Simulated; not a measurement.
# P2Cu2Hf2, a composed functional: a self-consistent calculation at fixed positions

Program: an electronic-structure code (development build), plane waves with its own PAW datasets. The cell is strained, with displaced atoms. It was generated, and needn't be a real material.

## Input

Lengths are in Å, energies in eV and positions fractional. Keys for the starting density, mixing and convergence are left out.

```yaml
crystal:
  lattice:
    - [5.533752, 2.994257, -0.112474]
    - [-1.999552, 3.262669, -0.013546]
    - [1.686895, 3.056795, 6.09021]
  atoms:
    - { symbol: P, position: [0.052011, 0.38872, 0.243336], spin: 0.0 }
    - { symbol: P, position: [0.553974, 0.870592, 0.233709], spin: 0.0 }
    - { symbol: Cu, position: [0.333909, 0.684395, 0.634133], spin: 1.0 }
    - { symbol: Cu, position: [0.849943, 0.199371, 0.640197], spin: 1.0 }
    - { symbol: Hf, position: [0.990535, 0.993088, 0.997916], spin: 0.0 }
    - { symbol: Hf, position: [0.488219, 0.499476, 0.007598], spin: 0.0 }
kpoints:
  mp_grid: { grid: [2, 3, 2], shift: [0, 0, 0] }
magnetization:
  spin_polarized: true
scf:
  occupations: { method: fermi_dirac }
hamiltonian:
  pseudopotentials: { kind: paw }
  xc: { exchange: pbe, correlation: pbe, exx: { coeff: 0.126 } }
basis:
  ecutwfc: 420
```

## Result

The hybrid ran on the mesh above. Its free energy and density were then corrected to a 3×5×3 mesh, by adding the change that a PBE run showed between the two meshes.

- Free energy: -46201.4279 eV per cell, -7700.2380 eV per atom (its zero depends on the PAW datasets)
- Valence electrons: 100
- k-points at the start of the run: 8
- Spin: collinear, with every site's spin moment under 0.01 μB

Electrons near each atom are the smooth valence density's integral over a sphere (radii in Å: P 1.39, Cu 1.40, Hf 1.40). The spheres may overlap, only waves up to 11 Å⁻¹ are summed, and the values aren't ionic charges.

| Atom | Electrons |
|---|---|
| P 1 | 4.59 |
| P 2 | 4.66 |
| Cu 3 | 18.19 |
| Cu 4 | 18.22 |
| Hf 5 | 23.75 |
| Hf 6 | 23.83 |

Long-wave Fourier components of the smooth valence density, as its integral over the cell times exp(-iG·r), in electrons:

| h k l | d, Å | Re | Im |
|---|---|---|---|
| 0 0 1 | 6.150 | 23.8 | 18.0 |
| 1 0 0 | 5.675 | 1.52 | -1.24 |
| 1 0 1 | 5.515 | -0.55 | 3.49 |
| 0 1 0 | 3.658 | -1.61 | 0.48 |
| 0 1 1 | 3.640 | 2.12 | 1.31 |
| 1 0 -1 | 3.490 | -0.98 | -1.65 |
| 1 0 2 | 3.379 | -1.87 | 0.26 |
| 1 -1 0 | 3.345 | 16.8 | 30.4 |
| 1 1 1 | 3.189 | 19.6 | 32.4 |
| 2 0 1 | 3.140 | 20.2 | -25.8 |
| 0 0 2 | 3.075 | 26.6 | -31.1 |
| 1 -1 -1 | 2.953 | 59.8 | -1.24 |
| 1 -1 1 | 2.925 | 30.1 | -25.2 |
| 1 1 0 | 2.860 | 58.1 | -3.96 |

This state isn't known to be the ground state.
